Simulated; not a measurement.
# Ru2K2O8, a composed functional: a self-consistent calculation at fixed positions

Program: an electronic-structure code (development build), plane waves with its own PAW datasets. The cell matches entry 1008130 of the Crystallography Open Database, at 1.038 times its volume per atom.

## Input

Lengths are in Å, energies in eV and positions fractional. Keys for the starting density, mixing and convergence are left out.

```yaml
crystal:
  lattice:
    - [-2.83952672, 2.83952672, 6.57662536]
    - [2.83952672, -2.83952672, 6.57662536]
    - [2.83952672, 2.83952672, -6.57662536]
  atoms:
    - { symbol: Ru, position: [0.0, 0.0, 0.0] }
    - { symbol: Ru, position: [0.75, 0.25, 0.5] }
    - { symbol: K, position: [0.5, 0.5, 0.0] }
    - { symbol: K, position: [0.25, 0.75, 0.5] }
    - { symbol: O, position: [0.19, 0.317, 0.361] }
    - { symbol: O, position: [0.067, 0.206, 0.627] }
    - { symbol: O, position: [0.956, 0.829, 0.639] }
    - { symbol: O, position: [0.579, 0.44, 0.373] }
    - { symbol: O, position: [0.56, 0.933, 0.139] }
    - { symbol: O, position: [0.683, 0.044, 0.873] }
    - { symbol: O, position: [0.794, 0.421, 0.861] }
    - { symbol: O, position: [0.171, 0.81, 0.127] }
kpoints:
  mp_grid: { grid: [4, 4, 5], shift: [0.0, 0.0, 0.0] }
magnetization:
  spin_polarized: false
scf:
  occupations: { method: cold, width: 0.2942 }
  lower_state_search: "off"
hamiltonian:
  pseudopotentials: { kind: paw }
  xc:
    exchange: { pbe: { weight: 1.0, kappa: 0.684, mu: 0.2116 } }
    correlation: pbe
basis:
  ecutwfc: 420
```

## Result

- Free energy: -19333.9928 eV per cell, -1611.1661 eV per atom (its zero depends on the PAW datasets)
- Energy extrapolated to zero smearing: -19333.9063 eV per cell
- Valence electrons: 98
- k-points at the start of the run: 42
- Spin: not polarised

Electrons near each atom are the smooth valence density's integral over a sphere (radii in Å: Ru 1.40, K 1.40, O 0.95). The spheres may overlap, only waves up to 11 Å⁻¹ are summed, and the values aren't ionic charges.

| Atom | Electrons |
|---|---|
| Ru 1 | 16.18 |
| Ru 2 | 16.18 |
| K 3 | 7.84 |
| K 4 | 7.84 |
| O 5 | 5.54 |
| O 6 | 5.54 |
| O 7 | 5.54 |
| O 8 | 5.54 |
| O 9 | 5.54 |
| O 10 | 5.54 |
| O 11 | 5.54 |
| O 12 | 5.54 |

Long-wave Fourier components of the smooth valence density, as its integral over the cell times exp(-iG·r), in electrons:

| h k l | d, Å | Re | Im |
|---|---|---|---|
| 0 1 0 | 5.214 | 10.1 | -10.1 |
| 0 1 -1 | 5.214 | 10.1 | 10.1 |
| 1 0 0 | 5.214 | 10.1 | 10.1 |
| 1 0 -1 | 5.214 | 10.1 | -10.1 |
| 1 2 -2 | 3.470 | 12.8 | -12.8 |
| 1 2 -1 | 3.470 | 12.8 | 12.8 |
| 2 1 -2 | 3.470 | 12.8 | 12.8 |
| 2 1 -1 | 3.470 | 12.8 | -12.8 |
| 0 2 -1 | 3.427 | 32.6 | 0.00 |
| 1 1 0 | 3.427 | 32.6 | 0.00 |
| 1 1 -2 | 3.427 | 32.6 | 0.00 |
| 2 0 -1 | 3.427 | 32.6 | 0.00 |
| 2 2 -2 | 3.288 | 21.3 | 0.00 |
| 1 -1 1 | 2.840 | 12.2 | 0.00 |

This state isn't known to be the ground state.
